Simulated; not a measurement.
# Nd5Cd2B6, a composed functional: a self-consistent calculation at fixed positions

Program: an electronic-structure code (development build), plane waves with its own PAW datasets. The cell is a known structure type with other elements put in, at an estimated volume. It was generated, and needn't be a real material.

## Input

Lengths are in Å, energies in eV and positions fractional. Keys for the starting density, mixing and convergence are left out.

```yaml
crystal:
  lattice:
    - [2.812319, 4.871077, 0.0]
    - [-2.812319, 4.871077, 0.0]
    - [0.0, -3.247385, 8.328521]
  atoms:
    - { symbol: Nd, position: [0.253, 0.253, 0.759] }
    - { symbol: Nd, position: [0.747, 0.747, 0.241] }
    - { symbol: Cd, position: [0.109, 0.109, 0.327] }
    - { symbol: Cd, position: [0.891, 0.891, 0.673] }
    - { symbol: B, position: [0.864, 0.136, 0.5] }
    - { symbol: B, position: [0.5, 0.864, 0.5] }
    - { symbol: B, position: [0.136, 0.5, 0.5] }
    - { symbol: B, position: [0.136, 0.864, 0.5] }
    - { symbol: B, position: [0.5, 0.136, 0.5] }
    - { symbol: B, position: [0.864, 0.5, 0.5] }
    - { symbol: Nd, position: [0.0, 0.0, 0.0] }
    - { symbol: Nd, position: [0.416, 0.416, 0.248] }
    - { symbol: Nd, position: [0.584, 0.584, 0.752] }
kpoints:
  mp_grid: { grid: [4, 4, 2], shift: [0.5, 0.5, 0.0] }
magnetization:
  spin_polarized: false
scf:
  occupations: { method: fermi_dirac }
  lower_state_search: "off"
hamiltonian:
  pseudopotentials: { kind: paw }
  xc:
    exchange: { pbe: { weight: 1.0, kappa: 0.505, mu: 0.272 } }
    correlation: lda
basis:
  ecutwfc: 420
```

## Result

- Free energy: -54818.9239 eV per cell, -4216.8403 eV per atom (its zero depends on the PAW datasets)
- Energy extrapolated to zero smearing: -54817.7990 eV per cell
- Valence electrons: 128
- k-points at the start of the run: 12
- Spin: not polarised

Electrons near each atom are the smooth valence density's integral over a sphere (radii in Å: Nd 1.40, Cd 1.40, B 1.15). The spheres may overlap, only waves up to 11 Å⁻¹ are summed, and the values aren't ionic charges.

| Atom | Electrons |
|---|---|
| Nd 1 | 11.72 |
| Nd 2 | 11.72 |
| Cd 3 | 19.37 |
| Cd 4 | 19.37 |
| B 5 | 3.25 |
| B 6 | 3.25 |
| B 7 | 3.25 |
| B 8 | 3.25 |
| B 9 | 3.25 |
| B 10 | 3.25 |
| Nd 11 | 11.69 |
| Nd 12 | 11.68 |
| Nd 13 | 11.68 |

Long-wave Fourier components of the smooth valence density, as its integral over the cell times exp(-iG·r), in electrons:

| h k l | d, Å | Re | Im |
|---|---|---|---|
| 0 0 1 | 8.329 | -19.8 | 0.00 |
| 0 1 0 | 4.781 | 19.8 | 0.00 |
| 1 0 0 | 4.781 | 19.8 | 0.00 |
| 1 1 -1 | 4.781 | 19.8 | 0.00 |
| 0 1 -1 | 4.538 | 5.11 | 0.00 |
| 1 0 -1 | 4.538 | 5.11 | 0.00 |
| 1 1 0 | 4.538 | 5.11 | 0.00 |
| 0 0 2 | 4.164 | -33.2 | 0.00 |
| 1 1 -2 | 3.841 | -12.8 | 0.00 |
| 0 1 1 | 3.841 | -12.8 | 0.00 |
| 1 0 1 | 3.841 | -12.8 | 0.00 |
| 0 1 -2 | 3.488 | -7.20 | 0.00 |
| 1 0 -2 | 3.488 | -7.20 | 0.00 |
| 1 1 1 | 3.488 | -7.20 | 0.00 |

This state isn't known to be the ground state.
